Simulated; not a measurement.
# Fe2C2O6, a composed functional: a self-consistent calculation at fixed positions

Program: an electronic-structure code (development build), plane waves with its own PAW datasets. The cell is a known structure type with other elements put in, at an estimated volume. It was generated, and needn't be a real material.

## Input

Lengths are in Å, energies in eV and positions fractional. Keys for the starting density, mixing and convergence are left out.

```yaml
crystal:
  lattice:
    - [4.79497046, 0.0, 0.0]
    - [-2.39748523, 4.15256896, 0.0]
    - [0.0, -2.7683756, 5.1588927]
  atoms:
    - { symbol: Fe, position: [0.0, 0.0, 0.0] }
    - { symbol: Fe, position: [0.5, 0.0, 0.5] }
    - { symbol: C, position: [0.25, 0.5, 0.75] }
    - { symbol: C, position: [0.75, 0.5, 0.25] }
    - { symbol: O, position: [0.5181, 0.5, 0.75] }
    - { symbol: O, position: [0.25, 0.7681, 0.75] }
    - { symbol: O, position: [0.9819, 0.2319, 0.75] }
    - { symbol: O, position: [0.4819, 0.5, 0.25] }
    - { symbol: O, position: [0.75, 0.2319, 0.25] }
    - { symbol: O, position: [0.0181, 0.7681, 0.25] }
kpoints:
  mp_grid: { grid: [5, 5, 4], shift: [0.0, 0.5, 0.5] }
magnetization:
  spin_polarized: false
scf:
  occupations: { method: fermi_dirac }
  lower_state_search: "off"
hamiltonian:
  pseudopotentials: { kind: paw }
  xc: { exchange: r2scan, correlation: pbe }
basis:
  ecutwfc: 500
```

## Result

- Free energy: -12881.1969 eV per cell, -1288.1197 eV per atom (its zero depends on the PAW datasets)
- Energy extrapolated to zero smearing: -12881.1968 eV per cell
- Valence electrons: 76
- k-points at the start of the run: 30
- Spin: not polarised

Electrons near each atom are the smooth valence density's integral over a sphere (radii in Å: Fe 1.40, C 1.06, O 0.95). The spheres may overlap, only waves up to 11 Å⁻¹ are summed, and the values aren't ionic charges.

| Atom | Electrons |
|---|---|
| Fe 1 | 15.16 |
| Fe 2 | 15.16 |
| C 3 | 5.94 |
| C 4 | 5.94 |
| O 5 | 5.98 |
| O 6 | 5.98 |
| O 7 | 5.98 |
| O 8 | 5.98 |
| O 9 | 5.98 |
| O 10 | 5.98 |

Long-wave Fourier components of the smooth valence density, as its integral over the cell times exp(-iG·r), in electrons:

| h k l | d, Å | Re | Im |
|---|---|---|---|
| 0 1 0 | 3.659 | 12.5 | 0.00 |
| 1 0 -1 | 3.659 | 12.5 | 0.00 |
| 1 -1 1 | 3.659 | 12.5 | 0.00 |
| 0 1 -2 | 2.831 | 32.2 | 0.00 |
| 1 0 1 | 2.831 | 32.2 | 0.00 |
| 1 -1 -1 | 2.831 | 32.2 | 0.00 |
| 0 0 2 | 2.579 | -6.57 | 0.00 |
| 1 1 -1 | 2.397 | 13.6 | 0.00 |
| 1 -2 1 | 2.397 | 13.6 | 0.00 |
| 2 -1 0 | 2.397 | 13.6 | 0.00 |
| 1 1 0 | 2.174 | 14.9 | 0.00 |
| 1 -2 0 | 2.174 | -14.9 | 0.00 |
| 1 1 -2 | 2.174 | -14.9 | 0.00 |
| 1 -2 2 | 2.174 | 14.9 | 0.00 |

This state isn't known to be the ground state.
